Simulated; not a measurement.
# Ba2In4Ir2, PBE: a self-consistent calculation at fixed positions

Program: an electronic-structure code (development build), plane waves with its own PAW datasets. The cell is disordered. It was generated, and needn't be a real material.

## Input

Lengths are in Å, energies in eV and positions fractional. Keys for the starting density, mixing and convergence are left out.

```yaml
crystal:
  lattice:
    - [6.812766, -0.127998, 0.024397]
    - [-0.849555, 7.30708, -0.102916]
    - [-1.409308, -0.880028, 4.58829]
  atoms:
    - { symbol: Ba, position: [0.411107, 0.849076, 0.37549] }
    - { symbol: Ba, position: [0.810362, 0.216447, 0.322118] }
    - { symbol: In, position: [0.687458, 0.665597, 0.994982] }
    - { symbol: In, position: [0.323137, 0.1264, 0.909879] }
    - { symbol: In, position: [0.445691, 0.421878, 0.465196] }
    - { symbol: In, position: [0.045283, 0.644977, 0.578277] }
    - { symbol: Ir, position: [0.895861, 0.949249, 0.795426] }
    - { symbol: Ir, position: [0.099257, 0.41563, 0.986828] }
kpoints:
  mp_grid: { grid: [3, 3, 4], shift: [0.0, 0.0, 0.5] }
magnetization:
  spin_polarized: false
scf:
  occupations: { method: fermi_dirac }
  lower_state_search: "off"
hamiltonian:
  pseudopotentials: { kind: paw }
  xc: pbe
basis:
  ecutwfc: 420
```

## Result

- Free energy: -58159.8701 eV per cell, -7269.9838 eV per atom (its zero depends on the PAW datasets)
- Energy extrapolated to zero smearing: -58159.7789 eV per cell
- Valence electrons: 106
- k-points at the start of the run: 18
- Spin: not polarised

Electrons near each atom are the smooth valence density's integral over a sphere (radii in Å: Ba 1.40, In 1.40, Ir 1.40). The spheres may overlap, only waves up to 11 Å⁻¹ are summed, and the values aren't ionic charges.

| Atom | Electrons |
|---|---|
| Ba 1 | 7.45 |
| Ba 2 | 7.45 |
| In 3 | 11.42 |
| In 4 | 11.51 |
| In 5 | 11.48 |
| In 6 | 11.47 |
| Ir 7 | 15.77 |
| Ir 8 | 15.75 |

Long-wave Fourier components of the smooth valence density, as its integral over the cell times exp(-iG·r), in electrons:

| h k l | d, Å | Re | Im |
|---|---|---|---|
| 0 1 0 | 7.133 | -7.38 | 1.12 |
| 1 0 0 | 6.420 | 11.5 | -3.19 |
| 1 -1 0 | 5.295 | 11.8 | 4.84 |
| 0 0 1 | 4.580 | 10.3 | 12.7 |
| 1 0 -1 | 4.435 | 8.86 | -14.9 |
| 1 1 0 | 4.378 | -12.6 | 11.0 |
| 0 1 -1 | 4.278 | 10.1 | -16.2 |
| 1 1 -1 | 3.890 | -13.2 | -9.45 |
| 1 -1 -1 | 3.654 | 6.39 | -6.33 |
| 0 2 0 | 3.566 | 7.74 | 2.07 |
| 0 1 1 | 3.536 | -1.65 | 4.05 |
| 1 -2 0 | 3.402 | 1.88 | -6.72 |
| 1 -1 1 | 3.301 | 15.8 | 18.6 |
| 1 0 1 | 3.279 | 7.47 | 14.6 |

This state isn't known to be the ground state.
